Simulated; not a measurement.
# F6MnCs2K, PBE: a self-consistent calculation at fixed positions

Program: an electronic-structure code (development build), plane waves with its own PAW datasets. The cell is a crystal's, with a point defect. It was generated, and needn't be a real material.

## Input

Lengths are in Å, energies in eV and positions fractional. Keys for the starting density, mixing and convergence are left out.

```yaml
crystal:
  lattice:
    - [0.10145, 6.061961, 0.03554]
    - [6.247776, 0.10145, -0.042812]
    - [3.205995, 3.055654, -4.432214]
  atoms:
    - { symbol: F, position: [0.23116, 0.204996, 0.568594] }
    - { symbol: F, position: [0.780519, 0.789173, 0.457259] }
    - { symbol: F, position: [0.216228, 0.194459, 0.010199] }
    - { symbol: F, position: [0.200973, 0.778074, 0.023568] }
    - { symbol: Mn, position: [0.795219, 0.798541, 0.998193], spin: 4.5 }
    - { symbol: F, position: [0.787178, 0.236448, 0.990024] }
    - { symbol: Cs, position: [0.271176, 0.756956, 0.499392] }
    - { symbol: Cs, position: [0.746887, 0.235734, 0.492865] }
    - { symbol: F, position: [0.024813, 0.004264, 0.008271] }
    - { symbol: K, position: [0.494143, 0.470205, 0.01736] }
kpoints:
  mp_grid: { grid: [4, 4, 4], shift: [0.0, 0.5, 0.0] }
magnetization:
  spin_polarized: true
scf:
  occupations: { method: fermi_dirac }
hamiltonian:
  pseudopotentials: { kind: paw }
  xc: pbe
total_charge: -1
basis:
  ecutwfc: 420
```

## Result

- Free energy: -21615.4544 eV per cell, -2161.5454 eV per atom (its zero depends on the PAW datasets)
- Energy extrapolated to zero smearing: -21615.3820 eV per cell
- Valence electrons: 85
- k-points at the start of the run: 32
- Spin: collinear
- Total spin moment of the cell: about 4.1 μB

Electrons near each atom are the smooth valence density's integral over a sphere (radii in Å: F 0.96, Mn 1.40, Cs 1.40, K 1.40). The spheres may overlap, only waves up to 11 Å⁻¹ are summed, and the values aren't ionic charges. The spin moments are the program's own, from other spheres that don't overlap.

| Atom | Electrons | Spin moment, μB |
|---|---|---|
| F 1 | 6.71 | 0.03 |
| F 2 | 6.70 | 0.02 |
| F 3 | 6.69 | -0.12 |
| F 4 | 6.67 | -0.18 |
| Mn 5 | 14.08 | 3.50 |
| F 6 | 6.69 | -0.06 |
| Cs 7 | 6.75 | 0.03 |
| Cs 8 | 6.76 | 0.03 |
| F 9 | 6.68 | -0.35 |
| K 10 | 8.10 | 0.01 |

Long-wave Fourier components of the smooth valence density, as its integral over the cell times exp(-iG·r), in electrons:

| h k l | d, Å | Re | Im |
|---|---|---|---|
| 0 1 1 | 5.138 | 7.98 | 4.46 |
| 0 1 0 | 5.070 | 11.4 | 4.50 |
| 1 0 0 | 5.029 | 8.83 | 4.78 |
| 1 0 1 | 4.973 | 9.37 | 4.69 |
| 0 0 1 | 4.428 | 21.6 | -1.12 |
| 1 1 1 | 4.422 | 12.0 | 1.17 |
| 1 -1 0 | 4.278 | 22.0 | -3.19 |
| 1 1 2 | 3.131 | 3.20 | 2.85 |
| 1 1 0 | 3.127 | 4.00 | 2.96 |
| 0 2 1 | 3.122 | 4.26 | 4.76 |
| 1 -1 -1 | 3.105 | 12.4 | -3.07 |
| 1 -1 1 | 3.049 | 11.6 | -2.43 |
| 2 0 1 | 3.030 | 3.01 | -1.05 |
| 1 2 2 | 2.687 | -7.41 | -5.22 |

This state isn't known to be the ground state.
